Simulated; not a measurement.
# Mg4Pt2Si2, PBE: a self-consistent calculation at fixed positions

Program: an electronic-structure code (development build), plane waves with its own PAW datasets. The cell matches entry 9007784 of the Crystallography Open Database, at 0.984 times its volume per atom.

## Input

Lengths are in Å, energies in eV and positions fractional. Keys for the starting density, mixing and convergence are left out.

```yaml
crystal:
  lattice:
    - [2.115219, 3.663665, 0.0]
    - [-2.115219, 3.663665, 0.0]
    - [0.0, 0.0, 8.494687]
  atoms:
    - { symbol: Mg, position: [0.33333, 0.33334, 0.5782] }
    - { symbol: Mg, position: [0.66666, 0.66667, 0.0782] }
    - { symbol: Mg, position: [0.33333, 0.33334, 0.9218] }
    - { symbol: Mg, position: [0.66667, 0.66667, 0.4218] }
    - { symbol: Pt, position: [0.33333, 0.33334, 0.25] }
    - { symbol: Pt, position: [0.66666, 0.66667, 0.75] }
    - { symbol: Si, position: [0.0, 0.0, 0.25] }
    - { symbol: Si, position: [0.0, 0.0, 0.75] }
kpoints:
  mp_grid: { grid: [5, 5, 2], shift: [0.0, 0.0, 0.0] }
magnetization:
  spin_polarized: false
scf:
  occupations: { method: fermi_dirac }
  lower_state_search: "off"
hamiltonian:
  pseudopotentials: { kind: paw }
  xc: pbe
basis:
  ecutwfc: 420
```

## Result

- Free energy: -34017.6005 eV per cell, -4252.2001 eV per atom (its zero depends on the PAW datasets)
- Energy extrapolated to zero smearing: -34017.5571 eV per cell
- Valence electrons: 84
- k-points at the start of the run: 10
- Spin: not polarised

Electrons near each atom are the smooth valence density's integral over a sphere (radii in Å: Mg 1.40, Pt 1.40, Si 1.40). The spheres may overlap, only waves up to 11 Å⁻¹ are summed, and the values aren't ionic charges.

| Atom | Electrons |
|---|---|
| Mg 1 | 9.16 |
| Mg 2 | 9.16 |
| Mg 3 | 9.16 |
| Mg 4 | 9.16 |
| Pt 5 | 17.27 |
| Pt 6 | 17.27 |
| Si 7 | 3.58 |
| Si 8 | 3.58 |

Long-wave Fourier components of the smooth valence density, as its integral over the cell times exp(-iG·r), in electrons:

| h k l | d, Å | Re | Im |
|---|---|---|---|
| 0 0 2 | 4.247 | -14.0 | 0.00 |
| 1 1 0 | 3.664 | -24.8 | 0.00 |
| 0 1 0 | 3.664 | -24.8 | 0.00 |
| 1 0 0 | 3.664 | -24.8 | 0.00 |
| 1 1 1 | 3.364 | 8.57 | 0.00 |
| 1 1 -1 | 3.364 | -8.57 | 0.00 |
| 0 1 1 | 3.364 | -8.57 | 0.00 |
| 0 1 -1 | 3.364 | 8.57 | 0.00 |
| 1 0 1 | 3.364 | -8.57 | 0.00 |
| 1 0 -1 | 3.364 | 8.57 | 0.00 |
| 0 1 2 | 2.774 | 0.81 | 0.00 |
| 0 1 -2 | 2.774 | 0.81 | 0.00 |
| 1 0 2 | 2.774 | 0.81 | 0.00 |
| 1 0 -2 | 2.774 | 0.81 | 0.00 |

This state isn't known to be the ground state.
